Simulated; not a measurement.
# H4Cd2Zn2PrPb3, a composed functional: a self-consistent calculation at fixed positions

Program: an electronic-structure code (development build), plane waves with its own PAW datasets. The cell is a stack of two films. It was generated, and needn't be a real material.

## Input

Lengths are in Å, energies in eV and positions fractional. Keys for the starting density, mixing and convergence are left out.

```yaml
crystal:
  lattice:
    - [4.516147, -0.005049, -0.062399]
    - [-0.006001, 5.282881, -0.041045]
    - [-0.129188, -0.071498, 9.300058]
  atoms:
    - { symbol: H, position: [0.290694, 0.320082, 0.109574] }
    - { symbol: H, position: [0.768186, 0.800613, 0.322268] }
    - { symbol: H, position: [0.272217, 0.77528, 0.102624] }
    - { symbol: H, position: [0.768065, 0.3352, 0.334927] }
    - { symbol: Cd, position: [0.761237, 0.033269, 0.10295] }
    - { symbol: Cd, position: [0.276693, 0.547671, 0.314187] }
    - { symbol: Zn, position: [0.792242, 0.543508, 0.121661] }
    - { symbol: Zn, position: [0.292248, 0.04884, 0.340099] }
    - { symbol: Pr, position: [0.101422, 0.787447, 0.820327] }
    - { symbol: Pb, position: [0.616573, 0.317082, 0.807478] }
    - { symbol: Pb, position: [0.098103, 0.277384, 0.542192] }
    - { symbol: Pb, position: [0.640039, 0.826534, 0.561587] }
kpoints:
  mp_grid: { grid: [4, 4, 2], shift: [0.0, 0.5, 0.5] }
magnetization:
  spin_polarized: false
scf:
  occupations: { method: fermi_dirac }
  lower_state_search: standard
hamiltonian:
  pseudopotentials: { kind: paw }
  xc: { exchange: r2scan, correlation: pbe }
basis:
  ecutwfc: 500
```

## Result

- Free energy: -65948.1611 eV per cell, -5495.6801 eV per atom (its zero depends on the PAW datasets)
- Energy extrapolated to zero smearing: -65947.9610 eV per cell
- Valence electrons: 123
- k-points at the start of the run: 16
- Spin: not polarised

Electrons near each atom are the smooth valence density's integral over a sphere (radii in Å: H 0.66, Cd 1.40, Zn 1.40, Pr 1.40, Pb 1.40). The spheres may overlap, only waves up to 11 Å⁻¹ are summed, and the values aren't ionic charges.

| Atom | Electrons |
|---|---|
| H 1 | 0.54 |
| H 2 | 0.57 |
| H 3 | 0.56 |
| H 4 | 0.57 |
| Cd 5 | 18.71 |
| Cd 6 | 18.80 |
| Zn 7 | 11.08 |
| Zn 8 | 11.30 |
| Pr 9 | 10.35 |
| Pb 10 | 12.06 |
| Pb 11 | 12.17 |
| Pb 12 | 12.06 |

Long-wave Fourier components of the smooth valence density, as its integral over the cell times exp(-iG·r), in electrons:

| h k l | d, Å | Re | Im |
|---|---|---|---|
| 0 0 1 | 9.296 | -4.45 | -18.5 |
| 0 1 0 | 5.282 | 0.74 | -0.75 |
| 0 0 2 | 4.648 | -8.18 | -4.15 |
| 0 1 -1 | 4.624 | 1.16 | -2.25 |
| 0 1 1 | 4.562 | 5.90 | 3.42 |
| 1 0 0 | 4.515 | -0.64 | 4.09 |
| 1 0 -1 | 4.106 | 12.1 | 26.5 |
| 1 0 1 | 4.018 | -6.06 | 28.0 |
| 0 1 -2 | 3.517 | 12.8 | 7.93 |
| 0 1 2 | 3.463 | 13.1 | -13.2 |
| 1 -1 0 | 3.436 | -1.61 | 12.2 |
| 1 1 0 | 3.428 | -0.44 | 11.8 |
| 1 0 -2 | 3.284 | -32.3 | 21.6 |
| 1 1 -1 | 3.249 | 13.6 | 9.06 |

This state isn't known to be the ground state.
